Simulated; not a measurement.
# PdI, r2SCAN: a self-consistent calculation at fixed positions

Program: an electronic-structure code (development build), plane waves with its own PAW datasets. The cell is a known structure type with other elements put in, at an estimated volume. It was generated, and needn't be a real material.

## Input

Lengths are in Å, energies in eV and positions fractional. Keys for the starting density, mixing and convergence are left out.

```yaml
crystal:
  lattice:
    - [0.0, 3.074493, 3.074493]
    - [3.074493, 0.0, 3.074493]
    - [3.074493, 3.074493, 0.0]
  atoms:
    - { symbol: Pd, position: [0.25, 0.25, 0.25] }
    - { symbol: I, position: [0.0, 0.0, 0.0] }
kpoints:
  mp_grid: { grid: [5, 5, 5], shift: [0.0, 0.0, 0.0] }
magnetization:
  spin_polarized: false
scf:
  occupations: { method: fermi_dirac, width: 0.1298 }
  lower_state_search: "off"
hamiltonian:
  pseudopotentials: { kind: paw }
  xc: r2scan
basis:
  ecutwfc: 500
```

## Result

- Free energy: -14513.7624 eV per cell, -7256.8812 eV per atom (its zero depends on the PAW datasets)
- Energy extrapolated to zero smearing: -14513.7126 eV per cell
- Valence electrons: 35
- k-points at the start of the run: 10
- Spin: not polarised

Electrons near each atom are the smooth valence density's integral over a sphere (radii in Å: Pd 1.40, I 1.40). The spheres may overlap, only waves up to 11 Å⁻¹ are summed, and the values aren't ionic charges.

| Atom | Electrons |
|---|---|
| Pd 1 | 17.28 |
| I 2 | 15.14 |

Long-wave Fourier components of the smooth valence density, as its integral over the cell times exp(-iG·r), in electrons:

| h k l | d, Å | Re | Im |
|---|---|---|---|
| 0 0 1 | 3.550 | 11.4 | -13.1 |
| 0 1 0 | 3.550 | 11.4 | -13.1 |
| 1 0 0 | 3.550 | 11.4 | -13.1 |
| 1 1 1 | 3.550 | 11.4 | 13.1 |
| 0 1 1 | 3.075 | -1.62 | 0.00 |
| 1 0 1 | 3.075 | -1.62 | 0.00 |
| 1 1 0 | 3.075 | -1.62 | 0.00 |
| 0 1 -1 | 2.174 | 15.6 | 0.00 |
| 1 0 -1 | 2.174 | 15.6 | 0.00 |
| 1 1 2 | 2.174 | 15.6 | 0.00 |
| 1 -1 0 | 2.174 | 15.6 | 0.00 |
| 1 2 1 | 2.174 | 15.6 | 0.00 |
| 2 1 1 | 2.174 | 15.6 | 0.00 |
| 0 1 2 | 1.854 | 5.82 | 6.58 |

This state isn't known to be the ground state.
